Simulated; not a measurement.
# Al4Li4O8, a composed functional: a self-consistent calculation at fixed positions

Program: an electronic-structure code (development build), plane waves with its own PAW datasets. The cell is strained, with displaced atoms. It was generated, and needn't be a real material.

## Input

Lengths are in Å, energies in eV and positions fractional. Keys for the starting density, mixing and convergence are left out.

```yaml
crystal:
  lattice:
    - [5.203631, 0.003602, -0.00681]
    - [0.003602, 5.178973, 0.004748]
    - [-0.008292, 0.005781, 6.285804]
  atoms:
    - { symbol: Al, position: [0.169234, 0.184584, 0.027368] }
    - { symbol: Al, position: [0.330333, 0.675892, 0.239012] }
    - { symbol: Al, position: [0.835088, 0.82706, 0.501044] }
    - { symbol: Al, position: [0.682093, 0.314731, 0.760743] }
    - { symbol: Li, position: [0.840264, 0.803487, 0.005848] }
    - { symbol: Li, position: [0.702164, 0.328789, 0.244302] }
    - { symbol: Li, position: [0.191365, 0.189369, 0.515673] }
    - { symbol: Li, position: [0.309014, 0.692848, 0.737814] }
    - { symbol: O, position: [0.21349, 0.831984, 0.025774] }
    - { symbol: O, position: [0.672938, 0.709944, 0.278925] }
    - { symbol: O, position: [0.794247, 0.166404, 0.526673] }
    - { symbol: O, position: [0.324186, 0.299657, 0.785549] }
    - { symbol: O, position: [0.714638, 0.654324, 0.719604] }
    - { symbol: O, position: [0.161899, 0.792485, 0.489198] }
    - { symbol: O, position: [0.281309, 0.365262, 0.228513] }
    - { symbol: O, position: [0.846395, 0.202161, 0.971234] }
kpoints:
  mp_grid: { grid: [4, 4, 3], shift: [0.5, 0.5, 0.0] }
magnetization:
  spin_polarized: false
scf:
  occupations: { method: fermi_dirac }
  lower_state_search: "off"
hamiltonian:
  pseudopotentials: { kind: paw }
  xc: { exchange: { b88: 0.44, rpbe: 0.56 }, correlation: lyp }
basis:
  ecutwfc: 420
```

## Result

- Free energy: -7567.3466 eV per cell, -472.9592 eV per atom (its zero depends on the PAW datasets)
- Energy extrapolated to zero smearing: -7567.3466 eV per cell
- Valence electrons: 72
- k-points at the start of the run: 24
- Spin: not polarised

Electrons near each atom are the smooth valence density's integral over a sphere (radii in Å: Al 1.40, Li 1.40, O 0.95). The spheres may overlap, only waves up to 11 Å⁻¹ are summed, and the values aren't ionic charges.

| Atom | Electrons |
|---|---|
| Al 1 | 4.51 |
| Al 2 | 4.78 |
| Al 3 | 4.67 |
| Al 4 | 4.38 |
| Li 5 | 3.45 |
| Li 6 | 3.35 |
| Li 7 | 3.39 |
| Li 8 | 3.64 |
| O 9 | 5.89 |
| O 10 | 5.87 |
| O 11 | 5.86 |
| O 12 | 5.81 |
| O 13 | 5.86 |
| O 14 | 5.87 |
| O 15 | 5.96 |
| O 16 | 5.93 |

Long-wave Fourier components of the smooth valence density, as the integral over the cell of the density times exp(-iG·r), in electrons:

| h k l | d, Å | Re | Im |
|---|---|---|---|
| 0 0 1 | 6.286 | -0.09 | 0.52 |
| 1 0 0 | 5.204 | 2.23 | -0.43 |
| 0 1 0 | 5.179 | -1.59 | 0.75 |
| 1 0 -1 | 4.013 | 1.64 | -2.92 |
| 1 0 1 | 4.003 | -1.13 | -2.37 |
| 0 1 1 | 4.001 | 2.45 | -1.67 |
| 0 1 -1 | 3.993 | -2.68 | -3.19 |
| 1 1 0 | 3.673 | 7.69 | 0.03 |
| 1 -1 0 | 3.668 | 7.01 | 1.11 |
| 1 -1 -1 | 3.173 | -2.05 | 0.55 |
| 1 1 -1 | 3.172 | -0.38 | -1.17 |
| 1 1 1 | 3.171 | 0.64 | -0.43 |
| 1 -1 1 | 3.164 | 2.13 | 0.37 |
| 0 0 2 | 3.143 | 0.42 | -1.20 |

This state isn't known to be the ground state.
